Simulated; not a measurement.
# Cs2Au6S4, a composed functional: a self-consistent calculation at fixed positions

Program: an electronic-structure code (development build), plane waves with its own PAW datasets. The cell is a known structure type with other elements put in, at an estimated volume. It was generated, and needn't be a real material.

## Input

Lengths are in Å, energies in eV and positions fractional. Keys for the starting density, mixing and convergence are left out.

```yaml
crystal:
  lattice:
    - [0.0, 4.280612, 0.0]
    - [8.068679, -2.140306, 0.0]
    - [3.37109, 0.0, -8.09454]
  atoms:
    - { symbol: Cs, position: [0.1369, 0.2738, 0.9542] }
    - { symbol: Cs, position: [0.8631, 0.7262, 0.0458] }
    - { symbol: Au, position: [0.5903, 0.1806, 0.3615] }
    - { symbol: Au, position: [0.4097, 0.8194, 0.6385] }
    - { symbol: S, position: [0.522, 0.044, 0.7704] }
    - { symbol: S, position: [0.478, 0.956, 0.2296] }
    - { symbol: Au, position: [0.0566, 0.1132, 0.6005] }
    - { symbol: Au, position: [0.9434, 0.8868, 0.3995] }
    - { symbol: S, position: [0.1945, 0.389, 0.3152] }
    - { symbol: S, position: [0.8055, 0.611, 0.6848] }
    - { symbol: Au, position: [0.6891, 0.3782, 0.5585] }
    - { symbol: Au, position: [0.3109, 0.6218, 0.4415] }
kpoints:
  mp_grid: { grid: [5, 3, 3], shift: [0.5, 0.5, 0.5] }
magnetization:
  spin_polarized: false
scf:
  occupations: { method: fermi_dirac, width: 0.0531 }
  lower_state_search: "off"
hamiltonian:
  pseudopotentials: { kind: paw }
  xc:
    exchange: { pbe: { weight: 1.0, kappa: 1.172, mu: 0.1826 } }
    correlation: lyp
basis:
  ecutwfc: 420
```

## Result

- Free energy: -93349.8720 eV per cell, -7779.1560 eV per atom (its zero depends on the PAW datasets)
- Energy extrapolated to zero smearing: -93349.8598 eV per cell
- Valence electrons: 156
- k-points at the start of the run: 23
- Spin: not polarised

Electrons near each atom are the smooth valence density's integral over a sphere (radii in Å: Cs 1.40, Au 1.40, S 1.32). The spheres may overlap, only waves up to 11 Å⁻¹ are summed, and the values aren't ionic charges.

| Atom | Electrons |
|---|---|
| Cs 1 | 6.71 |
| Cs 2 | 6.71 |
| Au 3 | 17.87 |
| Au 4 | 17.87 |
| S 5 | 5.36 |
| S 6 | 5.36 |
| Au 7 | 17.88 |
| Au 8 | 17.88 |
| S 9 | 5.28 |
| S 10 | 5.28 |
| Au 11 | 17.87 |
| Au 12 | 17.87 |

Long-wave Fourier components of the smooth valence density, as the integral over the cell of the density times exp(-iG·r), in electrons:

| h k l | d, Å | Re | Im |
|---|---|---|---|
| 0 0 1 | 8.095 | -72.7 | 0.00 |
| 0 1 0 | 7.449 | 15.9 | 0.00 |
| 0 1 1 | 6.979 | -6.13 | 0.00 |
| 0 1 -1 | 4.660 | -2.77 | 0.00 |
| 0 1 2 | 4.321 | -11.7 | 0.00 |
| 1 0 0 | 4.114 | -6.85 | 0.00 |
| 1 -1 0 | 4.114 | -6.85 | 0.00 |
| 0 0 2 | 4.047 | 20.2 | 0.00 |
| 0 2 1 | 4.021 | -1.26 | 0.00 |
| 1 0 1 | 3.836 | 9.91 | 0.00 |
| 1 -1 -1 | 3.836 | 9.91 | 0.00 |
| 0 2 0 | 3.724 | -13.3 | 0.00 |
| 1 0 -1 | 3.520 | 4.09 | 0.00 |
| 1 -1 1 | 3.520 | 4.09 | 0.00 |

This state isn't known to be the ground state.
